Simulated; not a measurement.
# B2C2, PBE: a self-consistent calculation at fixed positions

Program: an electronic-structure code (development build), plane waves with its own PAW datasets. The cell is a known structure type with other elements put in, at an estimated volume. It was generated, and needn't be a real material.

## Input

Lengths are in Å, energies in eV and positions fractional. Keys for the starting density, mixing and convergence are left out.

```yaml
crystal:
  lattice:
    - [1.237228, 2.142942, 0.0]
    - [-1.237228, 2.142942, 0.0]
    - [0.0, 0.0, 4.097099]
  atoms:
    - { symbol: B, position: [0.66667, 0.66666, 0.0] }
    - { symbol: B, position: [0.33334, 0.33333, 0.5] }
    - { symbol: C, position: [0.66667, 0.66666, 0.375] }
    - { symbol: C, position: [0.33334, 0.33333, 0.875] }
kpoints:
  mp_grid: { grid: [8, 8, 5], shift: [0.0, 0.0, 0.0] }
magnetization:
  spin_polarized: false
scf:
  occupations: { method: fermi_dirac }
  lower_state_search: "off"
hamiltonian:
  pseudopotentials: { kind: paw }
  xc: pbe
basis:
  ecutwfc: 420
```

## Result

- Free energy: -810.0533 eV per cell, -202.5133 eV per atom (its zero depends on the PAW datasets)
- Energy extrapolated to zero smearing: -810.0306 eV per cell
- Valence electrons: 14
- k-points at the start of the run: 30
- Spin: not polarised

Electrons near each atom are the smooth valence density's integral over a sphere (radii in Å: B 1.15, C 1.06). The spheres may overlap, only waves up to 11 Å⁻¹ are summed, and the values aren't ionic charges.

| Atom | Electrons |
|---|---|
| B 1 | 4.53 |
| B 2 | 4.53 |
| C 3 | 4.66 |
| C 4 | 4.66 |

Long-wave Fourier components of the smooth valence density, as its integral over the cell times exp(-iG·r), in electrons:

| h k l | d, Å | Re | Im |
|---|---|---|---|
| 1 1 0 | 2.143 | -2.29 | 0.00 |
| 0 1 0 | 2.143 | -2.29 | 0.00 |
| 1 0 0 | 2.143 | -2.29 | 0.00 |
| 0 0 2 | 2.049 | 1.31 | 2.78 |
| 1 1 1 | 1.899 | -1.44 | 0.56 |
| 1 1 -1 | 1.899 | 1.44 | 0.56 |
| 0 1 1 | 1.899 | 1.44 | -0.56 |
| 0 1 -1 | 1.899 | -1.44 | -0.56 |
| 1 0 1 | 1.899 | 1.44 | -0.56 |
| 1 0 -1 | 1.899 | -1.44 | -0.56 |
| 0 1 2 | 1.481 | -0.12 | -0.50 |
| 0 1 -2 | 1.481 | -0.12 | 0.50 |
| 1 0 2 | 1.481 | -0.12 | -0.50 |
| 1 0 -2 | 1.481 | -0.12 | 0.50 |

This state isn't known to be the ground state.
